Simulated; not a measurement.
# CoSe, r2SCAN with spin-orbit coupling: a self-consistent calculation at fixed positions

Program: an electronic-structure code (development build), plane waves with its own PAW datasets. The cell is a known structure type with other elements put in, then strained and with its atoms displaced. It was generated, and needn't be a real material.

## Input

Lengths are in Å, energies in eV and positions fractional. Keys for the starting density, mixing and convergence are left out.

```yaml
crystal:
  lattice:
    - [-0.014107, 2.673066, 2.630992]
    - [2.679852, -0.010643, 2.627528]
    - [2.664467, 2.654217, 0.004742]
  atoms:
    - { symbol: Co, position: [0.953758, 0.982818, 0.051801] }
    - { symbol: Se, position: [0.463665, 0.465087, 0.552786] }
kpoints:
  mp_grid: { grid: [6, 6, 6], shift: [0.5, 0.0, 0.0] }
magnetization:
  noncollinear: true
  spin_orbit: true
scf:
  occupations: { method: gaussian, width: 0.2303 }
hamiltonian:
  pseudopotentials: { kind: paw_fr }
  xc: r2scan
basis:
  ecutwfc: 500
```

## Result

- Free energy: -10604.2393 eV per cell, -5302.1197 eV per atom (its zero depends on the PAW datasets)
- Energy extrapolated to zero smearing: -10604.1935 eV per cell
- Valence electrons: 33
- k-points at the start of the run: 108
- Spin: spinor wavefunctions, with every site's spin moment under 0.01 μB

Electrons near each atom are the smooth valence density's integral over a sphere (radii in Å: Co 1.39, Se 1.40). The spheres may overlap, only waves up to 11 Å⁻¹ are summed, and the values aren't ionic charges.

| Atom | Electrons |
|---|---|
| Co 1 | 16.24 |
| Se 2 | 15.05 |

Long-wave Fourier components of the smooth valence density, as the integral over the cell of the density times exp(-iG·r), in electrons:

| h k l | d, Å | Re | Im |
|---|---|---|---|
| 1 0 0 | 3.083 | 1.42 | 1.15 |
| 0 1 0 | 3.078 | 1.87 | -1.05 |
| 1 1 1 | 3.062 | 1.72 | -0.36 |
| 0 0 1 | 3.054 | 1.62 | -0.47 |
| 0 1 1 | 2.679 | 21.5 | -3.68 |
| 1 0 1 | 2.669 | 21.7 | -1.43 |
| 1 1 0 | 2.627 | 19.7 | 8.79 |
| 1 -1 0 | 1.901 | 16.4 | 1.75 |
| 1 1 2 | 1.880 | 16.0 | -3.84 |
| 1 2 1 | 1.876 | 15.8 | 4.02 |
| 1 0 -1 | 1.875 | 13.6 | 9.12 |
| 2 1 1 | 1.875 | 15.3 | 5.69 |
| 0 1 -1 | 1.869 | 14.4 | 7.60 |
| 1 -1 -1 | 1.617 | 1.05 | 1.75 |

A later search on this cell and these settings reached a state 380 meV per atom lower, so the state above isn't the ground state.
